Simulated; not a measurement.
# Ca2H2Br2Bi2YIO4, a composed functional: a self-consistent calculation at fixed positions

Program: an electronic-structure code (development build), plane waves with its own PAW datasets. The cell is a stack of two films. It was generated, and needn't be a real material.

## Input

Lengths are in Å, energies in eV and positions fractional. Keys for the starting density, mixing and convergence are left out.

```yaml
crystal:
  lattice:
    - [8.793641, -0.06958, -0.114473]
    - [0.030902, -3.902266, 0.03456]
    - [-0.111085, -0.075513, 8.441988]
  atoms:
    - { symbol: Ca, position: [0.53225, 0.326643, 0.316533] }
    - { symbol: Ca, position: [0.272563, 0.841535, 0.107205] }
    - { symbol: H, position: [0.396667, 0.871371, 0.292] }
    - { symbol: H, position: [0.411403, 0.401098, 0.123569] }
    - { symbol: Br, position: [0.073022, 0.386659, 0.293298] }
    - { symbol: Br, position: [0.724168, 0.889297, 0.096787] }
    - { symbol: Bi, position: [0.621455, 0.308374, 0.824972] }
    - { symbol: Bi, position: [0.125906, 0.277472, 0.85762] }
    - { symbol: "Y", position: [0.871099, 0.816954, 0.57771] }
    - { symbol: I, position: [0.403226, 0.751887, 0.593954] }
    - { symbol: O, position: [0.745139, 0.804084, 0.854823] }
    - { symbol: O, position: [0.738127, 0.242665, 0.590461] }
    - { symbol: O, position: [0.03892, 0.789853, 0.816223] }
    - { symbol: O, position: [0.022003, 0.270922, 0.574585] }
kpoints:
  mp_grid: { grid: [2, 5, 2], shift: [0.0, 0.0, 0.5] }
magnetization:
  spin_polarized: false
scf:
  occupations: { method: fermi_dirac }
  lower_state_search: "off"
hamiltonian:
  pseudopotentials: { kind: paw }
  xc: { exchange: r2scan, correlation: pbesol }
basis:
  ecutwfc: 500
```

## Result

- Free energy: -47821.0975 eV per cell, -3415.7927 eV per atom (its zero depends on the PAW datasets)
- Energy extrapolated to zero smearing: -47821.0566 eV per cell
- Valence electrons: 118
- k-points at the start of the run: 10
- Spin: not polarised

Electrons near each atom are the smooth valence density's integral over a sphere (radii in Å: Ca 1.40, H 0.66, Br 1.40, Bi 1.40, Y 1.40, I 1.40, O 0.95). The spheres may overlap, only waves up to 11 Å⁻¹ are summed, and the values aren't ionic charges.

| Atom | Electrons |
|---|---|
| Ca 1 | 8.44 |
| Ca 2 | 8.54 |
| H 3 | 0.73 |
| H 4 | 0.71 |
| Br 5 | 6.07 |
| Br 6 | 6.22 |
| Bi 7 | 12.65 |
| Bi 8 | 12.76 |
| Y 9 | 8.93 |
| I 10 | 15.15 |
| O 11 | 5.70 |
| O 12 | 5.74 |
| O 13 | 5.71 |
| O 14 | 5.59 |

Long-wave Fourier components of the smooth valence density, as its integral over the cell times exp(-iG·r), in electrons:

| h k l | d, Å | Re | Im |
|---|---|---|---|
| 1 0 0 | 8.790 | -2.75 | 2.38 |
| 0 0 1 | 8.439 | -4.10 | 26.4 |
| 1 0 -1 | 6.170 | 12.2 | -10.4 |
| 1 0 1 | 6.009 | -5.35 | 3.99 |
| 2 0 0 | 4.395 | 2.63 | -11.0 |
| 0 0 2 | 4.219 | -5.47 | -3.96 |
| 2 0 -1 | 3.941 | -22.5 | -22.5 |
| 0 1 0 | 3.901 | 0.71 | -1.29 |
| 2 0 1 | 3.857 | -9.07 | -22.6 |
| 1 0 -2 | 3.844 | 6.18 | -5.25 |
| 1 0 2 | 3.765 | -1.40 | 4.91 |
| 1 1 0 | 3.588 | 8.64 | -1.11 |
| 0 1 1 | 3.566 | 3.10 | -1.24 |
| 1 -1 0 | 3.545 | -2.93 | 6.07 |

This state isn't known to be the ground state.
